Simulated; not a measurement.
# Sb2La2In4, r2SCAN: a self-consistent calculation at fixed positions

Program: an electronic-structure code (development build), plane waves with its own PAW datasets. The cell is a known structure type with other elements put in, at an estimated volume. It was generated, and needn't be a real material.

## Input

Lengths are in Å, energies in eV and positions fractional. Keys for the starting density, mixing and convergence are left out.

```yaml
crystal:
  lattice:
    - [4.714919, 0.0, 0.0]
    - [2.35746, -5.692605, 0.0]
    - [0.0, 0.0, -7.976203]
  atoms:
    - { symbol: Sb, position: [0.78756, 0.42488, 0.75] }
    - { symbol: Sb, position: [0.21244, 0.57512, 0.25] }
    - { symbol: La, position: [0.06858, 0.86284, 0.75] }
    - { symbol: La, position: [0.93142, 0.13716, 0.25] }
    - { symbol: In, position: [0.35706, 0.28588, 0.95022] }
    - { symbol: In, position: [0.64294, 0.71412, 0.45022] }
    - { symbol: In, position: [0.64294, 0.71412, 0.04978] }
    - { symbol: In, position: [0.35706, 0.28588, 0.54978] }
kpoints:
  mp_grid: { grid: [4, 3, 3], shift: [0.5, 0.5, 0.5] }
magnetization:
  spin_polarized: false
scf:
  occupations: { method: fermi_dirac }
  lower_state_search: "off"
hamiltonian:
  pseudopotentials: { kind: paw }
  xc: r2scan
basis:
  ecutwfc: 500
```

## Result

- Free energy: -47977.3056 eV per cell, -5997.1632 eV per atom (its zero depends on the PAW datasets)
- Energy extrapolated to zero smearing: -47977.1954 eV per cell
- Valence electrons: 104
- k-points at the start of the run: 12
- Spin: not polarised

Electrons near each atom are the smooth valence density's integral over a sphere (radii in Å: Sb 1.40, La 1.40, In 1.40). The spheres may overlap, only waves up to 11 Å⁻¹ are summed, and the values aren't ionic charges.

| Atom | Electrons |
|---|---|
| Sb 1 | 13.25 |
| Sb 2 | 13.25 |
| La 3 | 8.20 |
| La 4 | 8.20 |
| In 5 | 11.53 |
| In 6 | 11.53 |
| In 7 | 11.53 |
| In 8 | 11.53 |

Long-wave Fourier components of the smooth valence density, as its integral over the cell times exp(-iG·r), in electrons:

| h k l | d, Å | Re | Im |
|---|---|---|---|
| 0 1 0 | 5.693 | -21.9 | 0.00 |
| 0 1 1 | 4.633 | 12.4 | 0.00 |
| 0 1 -1 | 4.633 | -12.4 | 0.00 |
| 1 0 0 | 4.356 | -7.36 | 0.00 |
| 1 1 0 | 4.356 | -7.37 | 0.00 |
| 0 0 2 | 3.988 | -3.16 | 0.00 |
| 1 0 1 | 3.823 | -7.17 | 0.00 |
| 1 0 -1 | 3.823 | 7.17 | 0.00 |
| 1 1 1 | 3.823 | 7.17 | 0.00 |
| 1 1 -1 | 3.823 | -7.17 | 0.00 |
| 0 1 2 | 3.266 | 5.26 | 0.00 |
| 0 1 -2 | 3.266 | 5.26 | 0.00 |
| 1 2 0 | 2.956 | 17.5 | 0.00 |
| 1 -1 0 | 2.956 | 17.5 | 0.00 |

This state isn't known to be the ground state.
